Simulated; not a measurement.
# O7SrAl2Si2, PBE: a self-consistent calculation at fixed positions

Program: an electronic-structure code (development build), plane waves with its own PAW datasets. The cell is a known structure type with other elements put in, at an estimated volume. It was generated, and needn't be a real material.

## Input

Lengths are in Å, energies in eV and positions fractional. Keys for the starting density, mixing and convergence are left out.

```yaml
crystal:
  lattice:
    - [2.559495, 4.433168, 0.0]
    - [-2.559495, 4.433168, 0.0]
    - [0.0, -2.955442, 8.328573]
  atoms:
    - { symbol: O, position: [0.5, 0.4999, 0.4999] }
    - { symbol: O, position: [0.3205, 0.9572, 0.7927] }
    - { symbol: O, position: [0.515, 0.3205, 0.7927] }
    - { symbol: O, position: [0.9572, 0.515, 0.7927] }
    - { symbol: O, position: [0.485, 0.0428, 0.2073] }
    - { symbol: O, position: [0.0428, 0.6795, 0.2073] }
    - { symbol: O, position: [0.6795, 0.485, 0.2073] }
    - { symbol: Sr, position: [0.0, 0.0, 0.0] }
    - { symbol: Al, position: [0.5704, 0.5703, 0.7111] }
    - { symbol: Al, position: [0.4296, 0.4297, 0.2889] }
    - { symbol: Si, position: [0.7353, 0.7352, 0.2058] }
    - { symbol: Si, position: [0.2647, 0.2648, 0.7942] }
kpoints:
  mp_grid: { grid: [4, 4, 2], shift: [0.0, 0.0, 0.0] }
magnetization:
  spin_polarized: false
scf:
  occupations: { method: gaussian, width: 0.0205 }
  lower_state_search: "off"
hamiltonian:
  pseudopotentials: { kind: paw }
  xc: pbe
total_charge: 2
basis:
  ecutwfc: 420
```

## Result

- Free energy: -9883.9972 eV per cell, -823.6664 eV per atom (its zero depends on the PAW datasets)
- Energy extrapolated to zero smearing: -9883.9972 eV per cell
- Valence electrons: 64
- k-points at the start of the run: 20
- Spin: not polarised

Electrons near each atom are the smooth valence density's integral over a sphere (radii in Å: O 0.95, Sr 1.40, Al 1.40, Si 1.40). The spheres may overlap, only waves up to 11 Å⁻¹ are summed, and the values aren't ionic charges.

| Atom | Electrons |
|---|---|
| O 1 | 5.74 |
| O 2 | 5.99 |
| O 3 | 5.99 |
| O 4 | 5.99 |
| O 5 | 5.99 |
| O 6 | 5.99 |
| O 7 | 5.99 |
| Sr 8 | 7.90 |
| Al 9 | 3.83 |
| Al 10 | 3.83 |
| Si 11 | 8.80 |
| Si 12 | 8.80 |

Long-wave Fourier components of the smooth valence density, as its integral over the cell times exp(-iG·r), in electrons:

| h k l | d, Å | Re | Im |
|---|---|---|---|
| 0 0 1 | 8.329 | 12.4 | 0.00 |
| 0 1 0 | 4.365 | -6.25 | 0.00 |
| 1 0 0 | 4.365 | -6.24 | 0.00 |
| 1 1 -1 | 4.365 | -6.24 | 0.00 |
| 0 1 -1 | 4.178 | 2.76 | 0.00 |
| 1 0 -1 | 4.178 | 2.77 | 0.00 |
| 1 1 0 | 4.178 | 2.77 | 0.00 |
| 0 0 2 | 4.164 | -20.3 | 0.01 |
| 0 1 1 | 3.615 | 17.0 | 0.01 |
| 1 0 1 | 3.615 | 17.0 | 0.00 |
| 1 1 -2 | 3.615 | 17.0 | 0.00 |
| 0 1 -2 | 3.316 | 0.90 | 0.00 |
| 1 0 -2 | 3.316 | 0.90 | 0.01 |
| 1 1 1 | 3.316 | 0.90 | -0.01 |

This state isn't known to be the ground state.
